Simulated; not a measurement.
# Pd3S8P2, a composed functional: a self-consistent calculation at fixed positions

Program: an electronic-structure code (development build), plane waves with its own PAW datasets. The cell is strained, with displaced atoms. It was generated, and needn't be a real material.

## Input

Lengths are in Å, energies in eV and positions fractional. Keys for the starting density, mixing and convergence are left out.

```yaml
crystal:
  lattice:
    - [6.815799, 0.006417, -0.021456]
    - [-3.402342, 5.876785, 0.018498]
    - [-0.022721, 0.009501, 7.190241]
  atoms:
    - { symbol: Pd, position: [0.505731, 0.029519, 0.028151] }
    - { symbol: Pd, position: [0.009771, 0.574043, 0.005518] }
    - { symbol: Pd, position: [0.488059, 0.498549, 0.963952] }
    - { symbol: S, position: [0.209329, 0.845479, 0.153758] }
    - { symbol: S, position: [0.150713, 0.36781, 0.12655] }
    - { symbol: S, position: [0.591325, 0.789414, 0.179224] }
    - { symbol: S, position: [0.879693, 0.167807, 0.818557] }
    - { symbol: S, position: [0.31915, 0.152474, 0.817139] }
    - { symbol: S, position: [0.809334, 0.658315, 0.87041] }
    - { symbol: P, position: [0.335621, 0.665572, 0.31567] }
    - { symbol: P, position: [0.652973, 0.298679, 0.704555] }
    - { symbol: S, position: [0.371477, 0.685967, 0.53794] }
    - { symbol: S, position: [0.674773, 0.359906, 0.423447] }
kpoints:
  mp_grid: { grid: [3, 3, 3], shift: [0.5, 0.5, 0.0] }
magnetization:
  spin_polarized: false
scf:
  occupations: { method: fermi_dirac, width: 0.0321 }
  lower_state_search: "off"
hamiltonian:
  pseudopotentials: { kind: paw }
  xc: { exchange: { pbe: 0.58, slater: 0.42 }, correlation: lda }
basis:
  ecutwfc: 420
```

## Result

- Free energy: -29529.6406 eV per cell, -2271.5108 eV per atom (its zero depends on the PAW datasets)
- Energy extrapolated to zero smearing: -29529.6405 eV per cell
- Valence electrons: 112
- k-points at the start of the run: 14
- Spin: not polarised

Electrons near each atom are the smooth valence density's integral over a sphere (radii in Å: Pd 1.40, S 1.32, P 1.39). The spheres may overlap, only waves up to 11 Å⁻¹ are summed, and the values aren't ionic charges.

| Atom | Electrons |
|---|---|
| Pd 1 | 17.83 |
| Pd 2 | 18.28 |
| Pd 3 | 17.94 |
| S 4 | 6.44 |
| S 5 | 5.59 |
| S 6 | 5.99 |
| S 7 | 5.21 |
| S 8 | 5.50 |
| S 9 | 6.21 |
| P 10 | 6.80 |
| P 11 | 4.92 |
| S 12 | 5.97 |
| S 13 | 5.31 |

Long-wave Fourier components of the smooth valence density, as its integral over the cell times exp(-iG·r), in electrons:

| h k l | d, Å | Re | Im |
|---|---|---|---|
| 0 0 1 | 7.190 | 52.8 | -0.29 |
| 1 0 0 | 5.902 | -22.2 | -3.39 |
| 1 -1 0 | 5.892 | -18.9 | -4.96 |
| 0 1 0 | 5.880 | -19.3 | 5.43 |
| 1 -1 -1 | 4.573 | -14.9 | -16.5 |
| 1 0 -1 | 4.571 | 1.72 | -4.52 |
| 0 1 1 | 4.558 | 2.36 | 1.26 |
| 1 0 1 | 4.553 | -13.9 | -1.28 |
| 0 1 -1 | 4.546 | -18.9 | 6.21 |
| 1 -1 1 | 4.542 | -0.37 | 2.44 |
| 0 0 2 | 3.595 | 30.8 | 1.37 |
| 2 -1 0 | 3.408 | -6.67 | -2.67 |
| 1 1 0 | 3.401 | -6.07 | 4.15 |
| 1 -2 0 | 3.395 | -11.9 | 3.92 |

This state isn't known to be the ground state.
